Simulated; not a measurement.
# Fe2Br6Rb2, a composed functional: a self-consistent calculation at fixed positions

Program: an electronic-structure code (development build), plane waves with its own PAW datasets. The cell is a known structure type with other elements put in, at an estimated volume. It was generated, and needn't be a real material.

## Input

Lengths are in Å, energies in eV and positions fractional. Keys for the starting density, mixing and convergence are left out.

```yaml
crystal:
  lattice:
    - [3.766721, 6.52415, 0.0]
    - [-3.766721, 6.52415, 0.0]
    - [0.0, 0.0, 6.327693]
  atoms:
    - { symbol: Fe, position: [0.0, 0.0, 0.0] }
    - { symbol: Fe, position: [0.0, 0.0, 0.5] }
    - { symbol: Br, position: [0.165, 0.165, 0.25] }
    - { symbol: Br, position: [0.835, 0.33, 0.75] }
    - { symbol: Br, position: [0.67, 0.165, 0.25] }
    - { symbol: Br, position: [0.835, 0.835, 0.75] }
    - { symbol: Br, position: [0.165, 0.67, 0.25] }
    - { symbol: Br, position: [0.33, 0.835, 0.75] }
    - { symbol: Rb, position: [0.3333, 0.3334, 0.75] }
    - { symbol: Rb, position: [0.6666, 0.6667, 0.25] }
kpoints:
  mp_grid: { grid: [2, 2, 2], shift: [0, 0, 0] }
magnetization:
  spin_polarized: false
scf:
  occupations: { method: gaussian, width: 0.0642 }
hamiltonian:
  pseudopotentials: { kind: paw }
  xc:
    exchange: pbe
    correlation: pbe
    exx: { coeff: 0.185, omega: 0.336 }
basis:
  ecutwfc: 420
```

## Result

The hybrid ran on the mesh above. Its free energy and density were then corrected to a 3×3×3 mesh, by adding the change that a PBE run showed between the two meshes.

- Free energy: -32212.2308 eV per cell, -3221.2231 eV per atom (its zero depends on the PAW datasets)
- Valence electrons: 92
- k-points at the start of the run: 6
- Spin: not polarised

Electrons near each atom are the smooth valence density's integral over a sphere (radii in Å: Fe 1.40, Br 1.40, Rb 1.40). The spheres may overlap, only waves up to 11 Å⁻¹ are summed, and the values aren't ionic charges.

| Atom | Electrons |
|---|---|
| Fe 1 | 15.08 |
| Fe 2 | 15.08 |
| Br 3 | 6.07 |
| Br 4 | 6.07 |
| Br 5 | 6.07 |
| Br 6 | 6.07 |
| Br 7 | 6.07 |
| Br 8 | 6.07 |
| Rb 9 | 7.43 |
| Rb 10 | 7.43 |

Long-wave Fourier components of the smooth valence density, as the integral over the cell of the density times exp(-iG·r), in electrons:

| h k l | d, Å | Re | Im |
|---|---|---|---|
| 0 1 0 | 6.524 | 28.3 | 0.00 |
| 1 0 0 | 6.524 | 28.3 | 0.00 |
| 1 1 0 | 6.524 | 28.3 | 0.00 |
| 0 1 1 | 4.542 | 2.43 | 0.00 |
| 0 1 -1 | 4.542 | -2.43 | 0.00 |
| 1 0 1 | 4.542 | 2.43 | 0.00 |
| 1 0 -1 | 4.542 | -2.43 | 0.00 |
| 1 1 1 | 4.542 | -2.43 | 0.00 |
| 1 1 -1 | 4.542 | 2.43 | 0.00 |
| 1 -1 0 | 3.767 | 27.6 | 0.01 |
| 1 2 0 | 3.767 | 27.6 | 0.00 |
| 2 1 0 | 3.767 | 27.6 | 0.00 |
| 0 2 0 | 3.262 | 9.26 | 0.00 |
| 2 0 0 | 3.262 | 9.26 | 0.00 |

This state isn't known to be the ground state. Spin polarisation was switched off, and a magnetic state may lie much lower.
